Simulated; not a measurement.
# Sc6RhTe2, a composed functional: a self-consistent calculation at fixed positions

Program: an electronic-structure code (development build), plane waves with its own PAW datasets. The cell matches entry 4344167 of the Crystallography Open Database, at 0.988 times its volume per atom.

## Input

Lengths are in Å, energies in eV and positions fractional. Keys for the starting density, mixing and convergence are left out.

```yaml
crystal:
  lattice:
    - [3.843242, 6.656686, 0.0]
    - [-3.843242, 6.656686, 0.0]
    - [0.0, 0.0, 3.822228]
  atoms:
    - { symbol: Sc, position: [0.242, 0.758, 0.0] }
    - { symbol: Sc, position: [0.758, 0.0, 0.0] }
    - { symbol: Sc, position: [0.0, 0.242, 0.0] }
    - { symbol: Sc, position: [0.6068, 0.3932, 0.5] }
    - { symbol: Sc, position: [0.3932, 0.0, 0.5] }
    - { symbol: Sc, position: [0.0, 0.6068, 0.5] }
    - { symbol: Rh, position: [0.0, 0.0, 0.5] }
    - { symbol: Te, position: [0.3333, 0.3334, 0.0] }
    - { symbol: Te, position: [0.6667, 0.6666, 0.0] }
kpoints:
  mp_grid: { grid: [3, 3, 5], shift: [0.0, 0.0, 0.0] }
magnetization:
  spin_polarized: false
scf:
  occupations: { method: fermi_dirac }
  lower_state_search: "off"
hamiltonian:
  pseudopotentials: { kind: paw }
  xc: { exchange: r2scan, correlation: pbe }
basis:
  ecutwfc: 500
```

## Result

- Free energy: -33254.4829 eV per cell, -3694.9425 eV per atom (its zero depends on the PAW datasets)
- Energy extrapolated to zero smearing: -33254.3291 eV per cell
- Valence electrons: 115
- k-points at the start of the run: 12
- Spin: not polarised

Electrons near each atom are the smooth valence density's integral over a sphere (radii in Å: Sc 1.40, Rh 1.40, Te 1.40). The spheres may overlap, only waves up to 11 Å⁻¹ are summed, and the values aren't ionic charges.

| Atom | Electrons |
|---|---|
| Sc 1 | 9.59 |
| Sc 2 | 9.59 |
| Sc 3 | 9.59 |
| Sc 4 | 9.45 |
| Sc 5 | 9.45 |
| Sc 6 | 9.45 |
| Rh 7 | 16.44 |
| Te 8 | 14.32 |
| Te 9 | 14.32 |

Long-wave Fourier components of the smooth valence density, as its integral over the cell times exp(-iG·r), in electrons:

| h k l | d, Å | Re | Im |
|---|---|---|---|
| 0 1 0 | 6.657 | 6.55 | 0.00 |
| 1 0 0 | 6.657 | 6.57 | 0.00 |
| 1 1 0 | 6.657 | 6.57 | 0.00 |
| 1 2 0 | 3.843 | 18.4 | -2.44 |
| 1 -1 0 | 3.843 | 18.4 | -2.44 |
| 2 1 0 | 3.843 | 18.4 | 2.44 |
| 0 0 1 | 3.822 | 9.63 | 0.00 |
| 0 2 0 | 3.328 | 4.41 | 0.00 |
| 2 0 0 | 3.328 | 4.39 | 0.00 |
| 2 2 0 | 3.328 | 4.39 | 0.00 |
| 0 1 1 | 3.315 | -10.5 | 0.00 |
| 0 1 -1 | 3.315 | -10.5 | 0.00 |
| 1 0 1 | 3.315 | -10.5 | 0.00 |
| 1 0 -1 | 3.315 | -10.5 | 0.00 |

This state isn't known to be the ground state.
